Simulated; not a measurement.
# P2Cl2Ba4, r2SCAN: a self-consistent calculation at fixed positions

Program: an electronic-structure code (development build), plane waves with its own PAW datasets. The cell is strained, with displaced atoms. It was generated, and needn't be a real material.

## Input

Lengths are in Å, energies in eV and positions fractional. Keys for the starting density, mixing and convergence are left out.

```yaml
crystal:
  lattice:
    - [6.973396, 4.011028, -0.000143]
    - [-2.334838, 4.028994, 0.019734]
    - [2.30822, 1.364875, 7.568795]
  atoms:
    - { symbol: P, position: [0.052321, 0.44458, 0.443516] }
    - { symbol: P, position: [0.501284, 0.982282, 0.532793] }
    - { symbol: Cl, position: [0.030827, 0.941114, 0.01731] }
    - { symbol: Cl, position: [0.476547, 0.508844, 0.976845] }
    - { symbol: Ba, position: [0.246871, 0.508362, 0.687125] }
    - { symbol: Ba, position: [0.726416, 0.092964, 0.735252] }
    - { symbol: Ba, position: [0.247799, 0.010628, 0.295238] }
    - { symbol: Ba, position: [0.739656, 0.523265, 0.285407] }
kpoints:
  mp_grid: { grid: [3, 4, 3], shift: [0.5, 0.5, 0.0] }
magnetization:
  spin_polarized: false
scf:
  occupations: { method: fermi_dirac, width: 0.0242 }
  lower_state_search: "off"
hamiltonian:
  pseudopotentials: { kind: paw }
  xc: r2scan
basis:
  ecutwfc: 500
```

## Result

- Free energy: -27557.0775 eV per cell, -3444.6347 eV per atom (its zero depends on the PAW datasets)
- Energy extrapolated to zero smearing: -27557.0775 eV per cell
- Valence electrons: 64
- k-points at the start of the run: 18
- Spin: not polarised

Electrons near each atom are the smooth valence density's integral over a sphere (radii in Å: P 1.39, Cl 1.28, Ba 1.40). The spheres may overlap, only waves up to 11 Å⁻¹ are summed, and the values aren't ionic charges.

| Atom | Electrons |
|---|---|
| P 1 | 4.63 |
| P 2 | 4.56 |
| Cl 3 | 6.21 |
| Cl 4 | 6.22 |
| Ba 5 | 7.42 |
| Ba 6 | 7.38 |
| Ba 7 | 7.48 |
| Ba 8 | 7.34 |

Long-wave Fourier components of the smooth valence density, as its integral over the cell times exp(-iG·r), in electrons:

| h k l | d, Å | Re | Im |
|---|---|---|---|
| 1 0 0 | 7.583 | -1.70 | -3.87 |
| 0 0 1 | 7.569 | -4.21 | -0.58 |
| 1 0 1 | 6.564 | -0.39 | -2.70 |
| 0 1 0 | 4.657 | -1.05 | -1.10 |
| 1 0 -1 | 4.638 | 1.15 | 5.10 |
| 0 1 1 | 3.981 | 3.39 | 2.74 |
| 1 -1 0 | 3.978 | 1.01 | -0.42 |
| 2 0 1 | 3.961 | 8.58 | 2.07 |
| 1 1 0 | 3.958 | 5.07 | 0.45 |
| 1 0 2 | 3.955 | -1.10 | -3.30 |
| 0 1 -1 | 3.951 | -2.03 | 2.80 |
| 1 1 1 | 3.802 | -3.67 | 5.19 |
| 1 -1 1 | 3.794 | -3.81 | -7.94 |
| 2 0 0 | 3.791 | -5.24 | -4.59 |

This state isn't known to be the ground state.
